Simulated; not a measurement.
# CsClO4, a composed functional: a self-consistent calculation at fixed positions

Program: an electronic-structure code (development build), plane waves with its own PAW datasets. The cell is disordered. It was generated, and needn't be a real material.

## Input

Lengths are in Å, energies in eV and positions fractional. Keys for the starting density, mixing and convergence are left out.

```yaml
crystal:
  lattice:
    - [5.830487, 0.064959, -1.048306]
    - [-1.717631, 4.890452, 1.349671]
    - [-0.161667, 0.222892, 4.642126]
  atoms:
    - { symbol: Cs, position: [0.079479, 0.192516, 0.904372] }
    - { symbol: Cl, position: [0.45804, 0.625293, 0.35254] }
    - { symbol: O, position: [0.808504, 0.487669, 0.210484] }
    - { symbol: O, position: [0.753581, 0.612281, 0.751151] }
    - { symbol: O, position: [0.528715, 0.783661, 0.857352] }
    - { symbol: O, position: [0.67148, 0.071862, 0.337859] }
kpoints:
  mp_grid: { grid: [3, 4, 4], shift: [0.5, 0.5, 0.0] }
magnetization:
  spin_polarized: false
scf:
  occupations: { method: fermi_dirac }
  lower_state_search: "off"
hamiltonian:
  pseudopotentials: { kind: paw }
  xc:
    exchange: { pbe: { weight: 1.0, kappa: 0.665, mu: 0.1499 } }
    correlation: lda
basis:
  ecutwfc: 420
```

## Result

- Free energy: -9007.8708 eV per cell, -1501.3118 eV per atom (its zero depends on the PAW datasets)
- Energy extrapolated to zero smearing: -9007.7596 eV per cell
- Valence electrons: 40
- k-points at the start of the run: 24
- Spin: not polarised

Electrons near each atom are the smooth valence density's integral over a sphere (radii in Å: Cs 1.40, Cl 1.28, O 0.95). The spheres may overlap, only waves up to 11 Å⁻¹ are summed, and the values aren't ionic charges.

| Atom | Electrons |
|---|---|
| Cs 1 | 6.69 |
| Cl 2 | 5.90 |
| O 3 | 5.17 |
| O 4 | 5.17 |
| O 5 | 5.17 |
| O 6 | 5.18 |

Long-wave Fourier components of the smooth valence density, as its integral over the cell times exp(-iG·r), in electrons:

| h k l | d, Å | Re | Im |
|---|---|---|---|
| 1 0 0 | 5.512 | -5.83 | 12.0 |
| 0 1 0 | 4.852 | -5.06 | 4.23 |
| 0 0 1 | 4.397 | 3.14 | -1.25 |
| 1 -1 0 | 4.367 | 2.93 | 7.16 |
| 0 1 1 | 3.770 | -4.01 | 0.23 |
| 1 -1 -1 | 3.759 | 3.37 | -7.92 |
| 1 0 -1 | 3.649 | 1.41 | -3.55 |
| 1 0 1 | 3.259 | 5.94 | 0.20 |
| 1 1 0 | 3.189 | -3.36 | -12.1 |
| 0 1 -1 | 2.911 | 4.20 | -0.86 |
| 2 -1 0 | 2.793 | 6.68 | -10.8 |
| 2 0 0 | 2.756 | -1.52 | -2.43 |
| 1 1 1 | 2.714 | 2.69 | -11.1 |
| 2 -1 -1 | 2.701 | 10.7 | -1.59 |

This state isn't known to be the ground state.
